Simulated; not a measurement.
# BaN4Ge3, r2SCAN: a self-consistent calculation at fixed positions

Program: an electronic-structure code (development build), plane waves with its own PAW datasets. The cell is a known structure type with other elements put in, at an estimated volume. It was generated, and needn't be a real material.

## Input

Lengths are in Å, energies in eV and positions fractional. Keys for the starting density, mixing and convergence are left out.

```yaml
crystal:
  lattice:
    - [4.262419, 0.0, 0.0]
    - [0.0, 4.262419, 0.0]
    - [0.0, 0.0, 8.045562]
  atoms:
    - { symbol: Ba, position: [0.0, 0.0, 0.0] }
    - { symbol: "N", position: [0.0, 0.5, 0.31879] }
    - { symbol: "N", position: [0.5, 0.0, 0.31879] }
    - { symbol: "N", position: [0.0, 0.5, 0.68121] }
    - { symbol: "N", position: [0.5, 0.0, 0.68121] }
    - { symbol: Ge, position: [0.0, 0.0, 0.5] }
    - { symbol: Ge, position: [0.5, 0.5, 0.14723] }
    - { symbol: Ge, position: [0.5, 0.5, 0.85277] }
kpoints:
  mp_grid: { grid: [4, 4, 3], shift: [0.0, 0.0, 0.5] }
magnetization:
  spin_polarized: false
scf:
  occupations: { method: fermi_dirac, width: 0.1232 }
  lower_state_search: "off"
hamiltonian:
  pseudopotentials: { kind: paw }
  xc: r2scan
basis:
  ecutwfc: 500
```

## Result

- Free energy: -20399.1411 eV per cell, -2549.8926 eV per atom (its zero depends on the PAW datasets)
- Energy extrapolated to zero smearing: -20398.9878 eV per cell
- Valence electrons: 72
- k-points at the start of the run: 12
- Spin: not polarised

Electrons near each atom are the smooth valence density's integral over a sphere (radii in Å: Ba 1.40, N 1.02, Ge 1.40). The spheres may overlap, only waves up to 11 Å⁻¹ are summed, and the values aren't ionic charges.

| Atom | Electrons |
|---|---|
| Ba 1 | 7.40 |
| N 2 | 4.30 |
| N 3 | 4.30 |
| N 4 | 4.30 |
| N 5 | 4.30 |
| Ge 6 | 12.22 |
| Ge 7 | 12.79 |
| Ge 8 | 12.79 |

Long-wave Fourier components of the smooth valence density, as its integral over the cell times exp(-iG·r), in electrons:

| h k l | d, Å | Re | Im |
|---|---|---|---|
| 0 0 1 | 8.046 | 2.97 | 0.00 |
| 0 1 0 | 4.262 | -5.89 | 0.00 |
| 1 0 0 | 4.262 | -5.89 | 0.00 |
| 0 0 2 | 4.023 | -0.40 | 0.00 |
| 0 1 1 | 3.767 | -18.8 | 0.00 |
| 0 1 -1 | 3.767 | -18.8 | 0.00 |
| 1 0 1 | 3.767 | -18.8 | 0.00 |
| 1 0 -1 | 3.767 | -18.8 | 0.00 |
| 1 1 0 | 3.014 | 18.9 | 0.00 |
| 1 -1 0 | 3.014 | 18.9 | 0.00 |
| 0 1 2 | 2.926 | 17.6 | 0.00 |
| 0 1 -2 | 2.926 | 17.6 | 0.00 |
| 1 0 2 | 2.926 | 17.6 | 0.00 |
| 1 0 -2 | 2.926 | 17.6 | 0.00 |

This state isn't known to be the ground state.
